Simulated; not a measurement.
# Se4Nd2Rb2, PBE +U: a self-consistent calculation at fixed positions

Program: an electronic-structure code (development build), plane waves with its own PAW datasets. The cell matches entry 4318772 of the Crystallography Open Database, at 1.042 times its volume per atom.

## Input

Lengths are in Å, energies in eV and positions fractional. Keys for the starting density, mixing and convergence are left out.

```yaml
crystal:
  lattice:
    - [0.0, 2.53036471, 15.99764219]
    - [-2.1913627, -1.26518235, 15.99764219]
    - [2.1913627, -1.26518235, 15.99764219]
  atoms:
    - { symbol: Se, position: [0.11691, 0.11691, 0.11691], spin: 0.0 }
    - { symbol: Se, position: [0.61691, 0.61691, 0.61691], spin: 0.0 }
    - { symbol: Se, position: [0.38309, 0.38309, 0.38309], spin: 0.0 }
    - { symbol: Se, position: [0.88309, 0.88309, 0.88309], spin: 0.0 }
    - { symbol: Nd, position: [0.25, 0.25, 0.25], spin: 3.0 }
    - { symbol: Nd, position: [0.75, 0.75, 0.75], spin: -3.0 }
    - { symbol: Rb, position: [0.0, 0.0, 0.0], spin: 0.0 }
    - { symbol: Rb, position: [0.5, 0.5, 0.5], spin: 0.0 }
kpoints:
  mp_grid: { grid: [5, 5, 5], shift: [0.0, 0.0, 0.0] }
magnetization:
  spin_polarized: true
scf:
  occupations: { method: fermi_dirac }
hamiltonian:
  pseudopotentials: { kind: paw }
  xc: pbe
  hubbard:
    projectors: all-electron-ortho-atomic
    sites: [{ species: Nd, l: f, u_eff: 2.13 }]
total_charge: -2
basis:
  ecutwfc: 420
```

## Result

- Free energy: -43069.5840 eV per cell, -5383.6980 eV per atom (its zero depends on the PAW datasets)
- Energy extrapolated to zero smearing: -43069.5179 eV per cell
- Valence electrons: 112
- k-points at the start of the run: 63 (the crystal's symmetry wasn't imposed)
- Spin: collinear
- Total spin moment of the cell: about 0.0 μB

Electrons near each atom are the smooth valence density's integral over a sphere (radii in Å: Se 1.40, Nd 1.40, Rb 1.40). The spheres may overlap, only waves up to 11 Å⁻¹ are summed, and the values aren't ionic charges. The spin moments are the program's own, from other spheres that don't overlap.

| Atom | Electrons | Spin moment, μB |
|---|---|---|
| Se 1 | 15.15 | 0.02 |
| Se 2 | 15.15 | -0.02 |
| Se 3 | 15.15 | 0.02 |
| Se 4 | 15.15 | -0.02 |
| Nd 5 | 11.70 | 3.62 |
| Nd 6 | 11.70 | -3.62 |
| Rb 7 | 7.53 | 0.00 |
| Rb 8 | 7.53 | 0.00 |

Long-wave Fourier components of the smooth valence density, as its integral over the cell times exp(-iG·r), in electrons:

| h k l | d, Å | Re | Im |
|---|---|---|---|
| 2 2 2 | 7.999 | -27.3 | 0.00 |
| 4 4 4 | 3.999 | -13.4 | 0.00 |
| 1 1 0 | 3.749 | -1.17 | 0.00 |
| 1 0 1 | 3.749 | -1.17 | 0.00 |
| 0 1 1 | 3.749 | -1.17 | 0.00 |
| 1 2 1 | 3.619 | -21.4 | 0.00 |
| 1 1 2 | 3.619 | -21.4 | 0.00 |
| 2 1 1 | 3.619 | -21.4 | 0.00 |
| 3 3 2 | 3.208 | 65.6 | 0.00 |
| 3 2 3 | 3.208 | 65.6 | 0.00 |
| 2 3 3 | 3.208 | 65.6 | 0.00 |
| 3 4 3 | 2.977 | 16.1 | 0.00 |
| 3 3 4 | 2.977 | 16.1 | 0.00 |
| 4 3 3 | 2.977 | 16.1 | 0.00 |

This state isn't known to be the ground state. An open f shell has many self-consistent states, and a run often ends in a higher one.
